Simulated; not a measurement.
# K4Zr2, a composed functional: a self-consistent calculation at fixed positions

Program: an electronic-structure code (development build), plane waves with its own PAW datasets. The cell is strained, with displaced atoms. It was generated, and needn't be a real material.

## Input

Lengths are in Å, energies in eV and positions fractional. Keys for the starting density, mixing and convergence are left out.

```yaml
crystal:
  lattice:
    - [3.370949, 5.853472, -0.074273]
    - [3.391165, -5.865155, 0.113131]
    - [-0.040977, 0.114214, -7.078213]
  atoms:
    - { symbol: K, position: [0.646933, 0.345749, 0.761225] }
    - { symbol: K, position: [0.347662, 0.662428, 0.249404] }
    - { symbol: Zr, position: [0.355843, 0.693413, 0.76238] }
    - { symbol: Zr, position: [0.672118, 0.3558, 0.243102] }
    - { symbol: K, position: [0.002633, 0.002074, 0.982257] }
    - { symbol: K, position: [0.989263, 0.017672, 0.489121] }
kpoints:
  mp_grid: { grid: [3, 3, 3], shift: [0.0, 0.0, 0.0] }
magnetization:
  spin_polarized: false
scf:
  occupations: { method: fermi_dirac }
  lower_state_search: "off"
hamiltonian:
  pseudopotentials: { kind: paw }
  xc: { exchange: { rpw86: 0.82, slater: 0.18 }, correlation: pbesol }
basis:
  ecutwfc: 420
```

## Result

- Free energy: -14562.3857 eV per cell, -2427.0643 eV per atom (its zero depends on the PAW datasets)
- Energy extrapolated to zero smearing: -14562.1180 eV per cell
- Valence electrons: 60
- k-points at the start of the run: 14
- Spin: not polarised

Electrons near each atom are the smooth valence density's integral over a sphere (radii in Å: K 1.40, Zr 1.40). The spheres may overlap, only waves up to 11 Å⁻¹ are summed, and the values aren't ionic charges.

| Atom | Electrons |
|---|---|
| K 1 | 7.87 |
| K 2 | 7.86 |
| Zr 3 | 9.77 |
| Zr 4 | 9.77 |
| K 5 | 7.83 |
| K 6 | 7.83 |

Long-wave Fourier components of the smooth valence density, as its integral over the cell times exp(-iG·r), in electrons:

| h k l | d, Å | Re | Im |
|---|---|---|---|
| 0 0 1 | 7.075 | 1.82 | 0.29 |
| 0 1 0 | 5.864 | -2.69 | 0.76 |
| 1 -1 0 | 5.857 | 0.41 | 0.46 |
| 1 0 0 | 5.848 | -4.52 | 1.16 |
| 1 -1 1 | 4.585 | -2.92 | -1.55 |
| 0 1 -1 | 4.574 | 2.64 | -1.66 |
| 1 0 1 | 4.521 | 2.37 | -1.49 |
| 1 0 -1 | 4.494 | -4.10 | 0.71 |
| 0 1 1 | 4.458 | -3.95 | 2.83 |
| 1 -1 -1 | 4.442 | 1.66 | -1.23 |
| 0 0 2 | 3.538 | -13.5 | 3.25 |
| 1 -2 0 | 3.386 | 34.5 | 5.26 |
| 1 1 0 | 3.381 | 34.8 | -3.67 |
| 2 -1 0 | 3.377 | 34.6 | 1.59 |

This state isn't known to be the ground state.
